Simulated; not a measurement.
# Pb2F2Cl2, a composed functional: a self-consistent calculation at fixed positions

Program: an electronic-structure code (development build), plane waves with its own PAW datasets. The cell is a slab in vacuum. It was generated, and needn't be a real material.

## Input

Lengths are in Å, energies in eV and positions fractional. Keys for the starting density, mixing and convergence are left out.

```yaml
crystal:
  lattice:
    - [11.203353, 0.0, 0.0]
    - [-0.002687, 4.112243, 0.0]
    - [0.0, 0.0, 18.41970765]
  atoms:
    - { symbol: Pb, position: [0.307004, 0.255905, 0.4734497] }
    - { symbol: Pb, position: [0.987055, 0.723573, 0.52444563] }
    - { symbol: F, position: [0.215451, 0.739092, 0.53853774] }
    - { symbol: F, position: [0.07306, 0.240373, 0.46146227] }
    - { symbol: Cl, position: [0.777537, 0.236095, 0.49298344] }
    - { symbol: Cl, position: [0.499755, 0.743966, 0.5081696] }
kpoints:
  mp_grid: { grid: [2, 5, 1], shift: [0.0, 0.0, 0.0] }
magnetization:
  spin_polarized: false
scf:
  occupations: { method: fermi_dirac, width: 0.0691 }
  lower_state_search: "off"
hamiltonian:
  pseudopotentials: { kind: paw }
  xc: { exchange: { pbe: 0.25, rpw86: 0.75 }, correlation: lyp }
efield:
  axis: 3
  dipole_correction: true
basis:
  ecutwfc: 420
```

## Result

- Free energy: -27725.8894 eV per cell, -4620.9816 eV per atom (its zero depends on the PAW datasets)
- Energy extrapolated to zero smearing: -27725.8894 eV per cell
- Valence electrons: 56
- k-points at the start of the run: 6
- Spin: not polarised

Electrons near each atom are the smooth valence density's integral over a sphere (radii in Å: Pb 1.40, F 0.96, Cl 1.28). The spheres may overlap, only waves up to 11 Å⁻¹ are summed, and the values aren't ionic charges.

| Atom | Electrons |
|---|---|
| Pb 1 | 11.66 |
| Pb 2 | 11.65 |
| F 3 | 6.62 |
| F 4 | 6.63 |
| Cl 5 | 6.05 |
| Cl 6 | 6.06 |

Long-wave Fourier components of the smooth valence density, as its integral over the cell times exp(-iG·r), in electrons:

| h k l | d, Å | Re | Im |
|---|---|---|---|
| 0 0 1 | 18.420 | -54.3 | -0.12 |
| 1 0 0 | 11.203 | 10.4 | -14.2 |
| 1 0 1 | 9.572 | -10.9 | 14.6 |
| 1 0 -1 | 9.572 | -9.17 | 12.6 |
| 0 0 2 | 9.210 | 49.5 | 0.22 |
| 1 0 2 | 7.114 | 10.5 | -13.9 |
| 1 0 -2 | 7.114 | 7.29 | -10.1 |
| 0 0 3 | 6.140 | -42.4 | -0.28 |
| 2 0 0 | 5.602 | 0.84 | 2.92 |
| 1 0 3 | 5.384 | -9.40 | 12.2 |
| 1 0 -3 | 5.384 | -5.04 | 6.97 |
| 2 0 1 | 5.359 | -0.48 | -1.86 |
| 2 0 -1 | 5.359 | -1.25 | -3.99 |
| 2 0 2 | 4.786 | 0.19 | 0.96 |

This state isn't known to be the ground state.
